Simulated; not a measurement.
# GeC2O2, LDA: a self-consistent calculation at fixed positions

Program: an electronic-structure code (development build), plane waves with its own PAW datasets. The system is an isolated atom, molecule or cluster in a periodic box.

## Input

Lengths are in Å, energies in eV and positions fractional. Keys for the starting density, mixing and convergence are left out.

```yaml
crystal:
  lattice:
    - [14.63862, 0.0, 0.0]
    - [0.0, 14.63862, 0.0]
    - [0.0, 0.0, 14.63862]
  atoms:
    - { symbol: Ge, position: [0.5, 0.5, 0.5] }
    - { symbol: C, position: [0.605466341, 0.5, 0.57316522] }
    - { symbol: O, position: [0.670014188, 0.5, 0.617944031] }
    - { symbol: C, position: [0.394533659, 0.5, 0.57316522] }
    - { symbol: O, position: [0.329985812, 0.5, 0.617944031] }
kpoints:
  mp_grid: { grid: [1, 1, 1], shift: [0.0, 0.0, 0.0] }
magnetization:
  spin_polarized: false
scf:
  occupations: { method: cold, width: 0.0502 }
  lower_state_search: "off"
hamiltonian:
  pseudopotentials: { kind: paw }
  xc: lda
basis:
  ecutwfc: 420
```

## Result

- Free energy: -5805.1680 eV per cell, -1161.0336 eV per atom (its zero depends on the PAW datasets)
- Energy extrapolated to zero smearing: -5805.1680 eV per cell
- Valence electrons: 34
- k-points at the start of the run: 1
- Spin: not polarised

Electrons near each atom are the smooth valence density's integral over a sphere (radii in Å: Ge 1.40, C 1.06, O 0.95). The spheres may overlap, only waves up to 11 Å⁻¹ are summed, and the values aren't ionic charges.

| Atom | Electrons |
|---|---|
| Ge 1 | 13.35 |
| C 2 | 4.85 |
| O 3 | 5.94 |
| C 4 | 4.85 |
| O 5 | 5.94 |

Long-wave Fourier components of the smooth valence density, as its integral over the cell times exp(-iG·r), in electrons:

| h k l | d, Å | Re | Im |
|---|---|---|---|
| 0 0 1 | 14.639 | -29.4 | 11.4 |
| 0 1 0 | 14.639 | -33.3 | 0.00 |
| 1 0 0 | 14.639 | -25.5 | 0.00 |
| 0 1 1 | 10.351 | 28.8 | -11.2 |
| 0 1 -1 | 10.351 | 28.8 | 11.2 |
| 1 0 1 | 10.351 | 22.9 | -6.35 |
| 1 0 -1 | 10.351 | 22.9 | 6.35 |
| 1 1 0 | 10.351 | 25.0 | 0.00 |
| 1 -1 0 | 10.351 | 25.0 | 0.00 |
| 1 1 1 | 8.452 | -22.4 | 6.23 |
| 1 1 -1 | 8.452 | -22.4 | -6.23 |
| 1 -1 1 | 8.452 | -22.4 | 6.23 |
| 1 -1 -1 | 8.452 | -22.4 | -6.23 |
| 0 0 2 | 7.319 | 18.2 | -16.9 |

This state isn't known to be the ground state.
